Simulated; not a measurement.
# Tl3Tb, r2SCAN: a self-consistent calculation at fixed positions

Program: an electronic-structure code (development build), plane waves with its own PAW datasets. The cell matches entry 1540875 of the Crystallography Open Database, at 1.044 times its volume per atom.

## Input

Lengths are in Å, energies in eV and positions fractional. Keys for the starting density, mixing and convergence are left out.

```yaml
crystal:
  lattice:
    - [4.75016697, 0.0, 0.0]
    - [0.0, 4.75016697, 0.0]
    - [0.0, 0.0, 4.75016697]
  atoms:
    - { symbol: Tl, position: [0.0, 0.5, 0.5] }
    - { symbol: Tl, position: [0.5, 0.0, 0.5] }
    - { symbol: Tl, position: [0.5, 0.5, 0.0] }
    - { symbol: Tb, position: [0.0, 0.0, 0.0] }
kpoints:
  mp_grid: { grid: [4, 4, 4], shift: [0.0, 0.0, 0.0] }
magnetization:
  spin_polarized: false
scf:
  occupations: { method: methfessel_paxton, width: 0.027 }
hamiltonian:
  pseudopotentials: { kind: paw }
  xc: r2scan
basis:
  ecutwfc: 500
```

## Result

- Free energy: -44328.4275 eV per cell, -11082.1069 eV per atom (its zero depends on the PAW datasets)
- Energy extrapolated to zero smearing: -44328.4277 eV per cell
- Valence electrons: 58
- k-points at the start of the run: 36 (the crystal's symmetry wasn't imposed)
- Spin: not polarised

Electrons near each atom are the smooth valence density's integral over a sphere (radii in Å: Tl 1.40, Tb 1.40). The spheres may overlap, only waves up to 11 Å⁻¹ are summed, and the values aren't ionic charges.

| Atom | Electrons |
|---|---|
| Tl 1 | 11.34 |
| Tl 2 | 11.34 |
| Tl 3 | 11.34 |
| Tb 4 | 16.75 |

Long-wave Fourier components of the smooth valence density, as its integral over the cell times exp(-iG·r), in electrons:

| h k l | d, Å | Re | Im |
|---|---|---|---|
| 0 0 1 | 4.750 | 5.18 | 0.00 |
| 0 1 0 | 4.750 | 5.18 | 0.00 |
| 1 0 0 | 4.750 | 5.18 | 0.00 |
| 0 1 1 | 3.359 | 4.69 | 0.00 |
| 0 1 -1 | 3.359 | 4.69 | 0.00 |
| 1 0 1 | 3.359 | 4.69 | 0.00 |
| 1 0 -1 | 3.359 | 4.69 | 0.00 |
| 1 1 0 | 3.359 | 4.69 | 0.00 |
| 1 -1 0 | 3.359 | 4.69 | 0.00 |
| 1 1 1 | 2.743 | 29.4 | 0.00 |
| 1 1 -1 | 2.743 | 29.4 | 0.00 |
| 1 -1 1 | 2.743 | 29.4 | 0.00 |
| 1 -1 -1 | 2.743 | 29.4 | 0.00 |
| 0 0 2 | 2.375 | 24.7 | 0.00 |

A later search on this cell and these settings reached a state 3.0 meV per atom lower, so the state above isn't the ground state.
